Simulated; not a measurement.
# LiBi, a composed functional: a self-consistent calculation at fixed positions

Program: an electronic-structure code (development build), plane waves with its own PAW datasets. The cell is a known structure type with other elements put in, then strained and with its atoms displaced. It was generated, and needn't be a real material.

## Input

Lengths are in Å, energies in eV and positions fractional. Keys for the starting density, mixing and convergence are left out.

```yaml
crystal:
  lattice:
    - [0.007993, 2.791099, 2.847081]
    - [2.851802, -0.033079, 2.888153]
    - [2.780518, 2.760886, 0.038205]
  atoms:
    - { symbol: Li, position: [0.057277, 0.95733, 0.988584] }
    - { symbol: Bi, position: [0.41124, 0.504487, 0.498069] }
kpoints:
  mp_grid: { grid: [4, 3, 4], shift: [0, 0, 0] }
magnetization:
  spin_polarized: false
scf:
  occupations: { method: fermi_dirac }
hamiltonian:
  pseudopotentials: { kind: paw }
  xc: { preset: r2scan0, exx: 0.122 }
basis:
  ecutwfc: 500
```

## Result

The hybrid ran on the mesh above. Its free energy and density were then corrected to a 6×5×6 mesh, by adding the change that an r2SCAN run showed between the two meshes.

- Free energy: -12614.6217 eV per cell, -6307.3109 eV per atom (its zero depends on the PAW datasets)
- Valence electrons: 18
- k-points at the start of the run: 26
- Spin: not polarised

Electrons near each atom are the smooth valence density's integral over a sphere (radii in Å: Li 1.40, Bi 1.40). The spheres may overlap, only waves up to 11 Å⁻¹ are summed, and the values aren't ionic charges.

| Atom | Electrons |
|---|---|
| Li 1 | 2.98 |
| Bi 2 | 12.86 |

Long-wave Fourier components of the smooth valence density, as its integral over the cell times exp(-iG·r), in electrons:

| h k l | d, Å | Re | Im |
|---|---|---|---|
| 0 1 0 | 3.309 | -6.81 | 0.77 |
| 1 1 1 | 3.257 | -5.42 | -4.47 |
| 1 0 0 | 3.246 | -5.47 | -5.24 |
| 0 0 1 | 3.199 | -6.52 | 0.03 |
| 1 1 0 | 2.848 | 8.14 | 3.56 |
| 0 1 1 | 2.811 | 8.94 | 0.48 |
| 1 0 1 | 2.792 | 7.72 | 3.37 |
| 1 2 1 | 2.029 | 5.34 | 2.56 |
| 1 -1 0 | 2.004 | 4.84 | 1.56 |
| 0 1 -1 | 1.994 | 5.75 | 0.11 |
| 2 1 1 | 1.993 | 3.33 | 3.33 |
| 1 0 -1 | 1.973 | 4.99 | 1.60 |
| 1 1 2 | 1.959 | 5.02 | 2.28 |
| 1 2 0 | 1.729 | -1.48 | -1.27 |

This state isn't known to be the ground state.
